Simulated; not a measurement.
# Rh2Zr3Pb, LDA: a self-consistent calculation at fixed positions

Program: an electronic-structure code (development build), plane waves with its own PAW datasets. The cell is a crystal's, with a point defect. It was generated, and needn't be a real material.

## Input

Lengths are in Å, energies in eV and positions fractional. Keys for the starting density, mixing and convergence are left out.

```yaml
crystal:
  lattice:
    - [-3.304094, 3.428306, 2.825648]
    - [3.346663, -3.410463, 2.854303]
    - [3.269947, 3.376316, -2.804968]
  atoms:
    - { symbol: Rh, position: [0.262713, 0.228744, 0.011135] }
    - { symbol: Rh, position: [0.738085, 0.719543, 0.916615] }
    - { symbol: Zr, position: [0.64674, 0.204356, 0.863784] }
    - { symbol: Zr, position: [0.141883, 0.357374, 0.509296] }
    - { symbol: Zr, position: [0.388986, 0.892315, 0.196665] }
    - { symbol: Pb, position: [0.902707, 0.750319, 0.548119] }
kpoints:
  mp_grid: { grid: [4, 4, 4], shift: [0.0, 0.5, 0.0] }
magnetization:
  spin_polarized: false
scf:
  occupations: { method: fermi_dirac }
  lower_state_search: "off"
hamiltonian:
  pseudopotentials: { kind: paw }
  xc: lda
basis:
  ecutwfc: 420
```

## Result

- Free energy: -36392.4747 eV per cell, -6065.4124 eV per atom (its zero depends on the PAW datasets)
- Energy extrapolated to zero smearing: -36392.3623 eV per cell
- Valence electrons: 84
- k-points at the start of the run: 32
- Spin: not polarised

Electrons near each atom are the smooth valence density's integral over a sphere (radii in Å: Rh 1.40, Zr 1.40, Pb 1.40). The spheres may overlap, only waves up to 11 Å⁻¹ are summed, and the values aren't ionic charges.

| Atom | Electrons |
|---|---|
| Rh 1 | 16.51 |
| Rh 2 | 16.46 |
| Zr 3 | 10.15 |
| Zr 4 | 9.92 |
| Zr 5 | 9.98 |
| Pb 6 | 12.37 |

Long-wave Fourier components of the smooth valence density, as its integral over the cell times exp(-iG·r), in electrons:

| h k l | d, Å | Re | Im |
|---|---|---|---|
| 1 -1 0 | 4.768 | 18.7 | -8.07 |
| 0 0 1 | 4.719 | 15.9 | 8.05 |
| 1 0 0 | 4.374 | -0.01 | 0.71 |
| 0 1 -1 | 4.347 | 7.72 | -2.53 |
| 0 1 0 | 4.342 | 2.87 | 0.75 |
| 1 0 -1 | 4.278 | -1.40 | -2.84 |
| 1 -1 1 | 3.402 | 13.1 | 2.93 |
| 1 -1 -1 | 3.308 | 5.32 | -13.2 |
| 1 1 -1 | 2.840 | 1.19 | -5.04 |
| 1 -2 1 | 2.680 | 22.7 | 5.17 |
| 2 -1 0 | 2.678 | 16.5 | 1.07 |
| 1 0 1 | 2.675 | -25.6 | 3.34 |
| 1 -2 0 | 2.655 | -13.1 | -8.04 |
| 0 1 -2 | 2.648 | -6.47 | -2.55 |

This state isn't known to be the ground state.
